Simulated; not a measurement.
# NiCu2, PBE: a self-consistent calculation at fixed positions

Program: an electronic-structure code (development build), plane waves with its own PAW datasets. The cell is a known structure type with other elements put in, at an estimated volume. It was generated, and needn't be a real material.

## Input

Lengths are in Å, energies in eV and positions fractional. Keys for the starting density, mixing and convergence are left out.

```yaml
crystal:
  lattice:
    - [2.841068, 0.0, 0.0]
    - [-1.420534, 2.460438, 0.0]
    - [-1.420534, 0.820146, 4.772798]
  atoms:
    - { symbol: Ni, position: [0.0, 0.0, 0.0] }
    - { symbol: Cu, position: [0.25, 0.75, 0.75] }
    - { symbol: Cu, position: [0.75, 0.25, 0.25] }
kpoints:
  mp_grid: { grid: [7, 7, 4], shift: [0.0, 0.0, 0.5] }
magnetization:
  spin_polarized: false
scf:
  occupations: { method: fermi_dirac }
  lower_state_search: "off"
hamiltonian:
  pseudopotentials: { kind: paw }
  xc: pbe
basis:
  ecutwfc: 420
```

## Result

- Free energy: -19085.1509 eV per cell, -6361.7170 eV per atom (its zero depends on the PAW datasets)
- Energy extrapolated to zero smearing: -19085.0966 eV per cell
- Valence electrons: 56
- k-points at the start of the run: 56
- Spin: not polarised

Electrons near each atom are the smooth valence density's integral over a sphere (radii in Å: Ni 1.38, Cu 1.40). The spheres may overlap, only waves up to 11 Å⁻¹ are summed, and the values aren't ionic charges.

| Atom | Electrons |
|---|---|
| Ni 1 | 19.57 |
| Cu 2 | 19.36 |
| Cu 3 | 19.36 |

Long-wave Fourier components of the smooth valence density, as its integral over the cell times exp(-iG·r), in electrons:

| h k l | d, Å | Re | Im |
|---|---|---|---|
| 0 0 1 | 4.773 | 16.0 | 0.00 |
| 0 1 0 | 2.425 | 12.1 | 0.00 |
| 1 0 0 | 2.425 | 12.1 | 0.00 |
| 1 -1 -1 | 2.425 | 12.1 | 0.00 |
| 0 0 2 | 2.386 | -13.8 | 0.00 |
| 0 1 1 | 2.327 | -13.5 | 0.00 |
| 1 0 -1 | 2.327 | -13.5 | 0.00 |
| 1 -1 0 | 2.327 | -13.5 | 0.00 |
| 0 1 -1 | 2.028 | 33.6 | 0.00 |
| 1 0 1 | 2.028 | 33.6 | 0.00 |
| 1 -1 -2 | 2.028 | 33.6 | 0.00 |
| 0 1 2 | 1.866 | 9.78 | 0.00 |
| 1 0 -2 | 1.866 | 9.78 | 0.00 |
| 1 -1 1 | 1.866 | 9.78 | 0.00 |

This state isn't known to be the ground state.
